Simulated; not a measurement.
# IBi2SbO4, BLYP: a self-consistent calculation at fixed positions

Program: an electronic-structure code (development build), plane waves with its own PAW datasets. The cell is a known structure type with other elements put in, at an estimated volume. It was generated, and needn't be a real material.

## Input

Lengths are in Å, energies in eV and positions fractional. Keys for the starting density, mixing and convergence are left out.

```yaml
crystal:
  lattice:
    - [3.961309, 0.0, 0.0]
    - [0.0, 3.961309, 0.0]
    - [0.0, 0.0, 9.715498]
  atoms:
    - { symbol: I, position: [0.0, 0.0, 0.5] }
    - { symbol: Bi, position: [0.5, 0.5, 0.7416] }
    - { symbol: Bi, position: [0.5, 0.5, 0.2584] }
    - { symbol: Sb, position: [0.0, 0.0, 0.0] }
    - { symbol: O, position: [0.5, 0.0, 0.858] }
    - { symbol: O, position: [0.0, 0.5, 0.858] }
    - { symbol: O, position: [0.5, 0.0, 0.142] }
    - { symbol: O, position: [0.0, 0.5, 0.142] }
kpoints:
  mp_grid: { grid: [5, 5, 2], shift: [0.0, 0.0, 0.5] }
magnetization:
  spin_polarized: false
scf:
  occupations: { method: methfessel_paxton, width: 0.0926 }
  lower_state_search: "off"
hamiltonian:
  pseudopotentials: { kind: paw }
  xc: blyp
basis:
  ecutwfc: 420
```

## Result

- Free energy: -41158.1522 eV per cell, -5144.7690 eV per atom (its zero depends on the PAW datasets)
- Energy extrapolated to zero smearing: -41158.1522 eV per cell
- Valence electrons: 86
- k-points at the start of the run: 6
- Spin: not polarised

Electrons near each atom are the smooth valence density's integral over a sphere (radii in Å: I 1.40, Bi 1.40, Sb 1.40, O 0.95). The spheres may overlap, only waves up to 11 Å⁻¹ are summed, and the values aren't ionic charges.

| Atom | Electrons |
|---|---|
| I 1 | 15.15 |
| Bi 2 | 12.67 |
| Bi 3 | 12.67 |
| Sb 4 | 12.80 |
| O 5 | 5.65 |
| O 6 | 5.65 |
| O 7 | 5.65 |
| O 8 | 5.65 |

Long-wave Fourier components of the smooth valence density, as its integral over the cell times exp(-iG·r), in electrons:

| h k l | d, Å | Re | Im |
|---|---|---|---|
| 0 0 1 | 9.716 | 11.2 | 0.00 |
| 0 0 2 | 4.858 | -1.50 | 0.00 |
| 0 1 0 | 3.961 | 3.24 | 0.00 |
| 1 0 0 | 3.961 | 3.24 | 0.00 |
| 0 1 1 | 3.668 | -0.58 | 0.00 |
| 0 1 -1 | 3.668 | -0.58 | 0.00 |
| 1 0 1 | 3.668 | -0.58 | 0.00 |
| 1 0 -1 | 3.668 | -0.58 | 0.00 |
| 0 0 3 | 3.239 | -15.7 | 0.00 |
| 0 1 2 | 3.070 | 35.3 | 0.00 |
| 0 1 -2 | 3.070 | 35.3 | 0.00 |
| 1 0 2 | 3.070 | 35.3 | 0.00 |
| 1 0 -2 | 3.070 | 35.3 | 0.00 |
| 1 1 0 | 2.801 | 15.1 | 0.00 |

This state isn't known to be the ground state.
